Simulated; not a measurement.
# Sn2Mn2Co4, r2SCAN: a self-consistent calculation at fixed positions

Program: an electronic-structure code (development build), plane waves with its own PAW datasets. The cell is strained, with displaced atoms. It was generated, and needn't be a real material.

## Input

Lengths are in Å, energies in eV and positions fractional. Keys for the starting density, mixing and convergence are left out.

```yaml
crystal:
  lattice:
    - [-2.998499, 0.009668, 2.998974]
    - [2.999694, -0.005468, 3.000168]
    - [-0.015136, 6.019063, 0.004201]
  atoms:
    - { symbol: Sn, position: [0.084415, 0.954783, 0.465907] }
    - { symbol: Sn, position: [0.461349, 0.506296, 0.030853] }
    - { symbol: Mn, position: [0.051965, 0.00064, 0.981953] }
    - { symbol: Mn, position: [0.490513, 0.490699, 0.491905] }
    - { symbol: Co, position: [0.942698, 0.531365, 0.181745] }
    - { symbol: Co, position: [0.566384, 0.975552, 0.731142] }
    - { symbol: Co, position: [0.985033, 0.534689, 0.799585] }
    - { symbol: Co, position: [0.58358, 0.980277, 0.189472] }
kpoints:
  mp_grid: { grid: [4, 4, 3], shift: [0.0, 0.0, 0.5] }
magnetization:
  spin_polarized: false
scf:
  occupations: { method: fermi_dirac }
  lower_state_search: "off"
hamiltonian:
  pseudopotentials: { kind: paw }
  xc: r2scan
basis:
  ecutwfc: 500
```

## Result

- Free energy: -40404.7123 eV per cell, -5050.5890 eV per atom (its zero depends on the PAW datasets)
- Energy extrapolated to zero smearing: -40404.4228 eV per cell
- Valence electrons: 126
- k-points at the start of the run: 26
- Spin: not polarised

Electrons near each atom are the smooth valence density's integral over a sphere (radii in Å: Sn 1.40, Mn 1.40, Co 1.39). The spheres may overlap, only waves up to 11 Å⁻¹ are summed, and the values aren't ionic charges.

| Atom | Electrons |
|---|---|
| Sn 1 | 12.46 |
| Sn 2 | 12.99 |
| Mn 3 | 14.91 |
| Mn 4 | 14.42 |
| Co 5 | 17.40 |
| Co 6 | 16.75 |
| Co 7 | 17.01 |
| Co 8 | 17.17 |

Long-wave Fourier components of the smooth valence density, as the integral over the cell of the density times exp(-iG·r), in electrons:

| h k l | d, Å | Re | Im |
|---|---|---|---|
| 0 0 1 | 6.019 | 15.3 | -2.35 |
| 0 1 0 | 4.242 | -0.07 | 12.6 |
| 1 0 0 | 4.241 | 0.45 | 7.23 |
| 1 0 1 | 3.474 | 15.0 | 5.43 |
| 0 1 -1 | 3.472 | -0.98 | -1.21 |
| 0 1 1 | 3.463 | -1.52 | 2.91 |
| 1 0 -1 | 3.459 | 9.04 | 1.99 |
| 0 0 2 | 3.010 | -4.44 | -10.3 |
| 1 1 0 | 3.000 | -12.8 | 5.25 |
| 1 -1 0 | 2.999 | -9.78 | -3.04 |
| 1 -1 1 | 2.690 | -10.9 | -2.29 |
| 1 1 1 | 2.686 | -13.3 | -4.14 |
| 1 1 -1 | 2.683 | -10.0 | 4.11 |
| 1 -1 -1 | 2.679 | -6.20 | 6.91 |

This state isn't known to be the ground state. Spin polarisation was switched off, and a magnetic state may lie much lower.
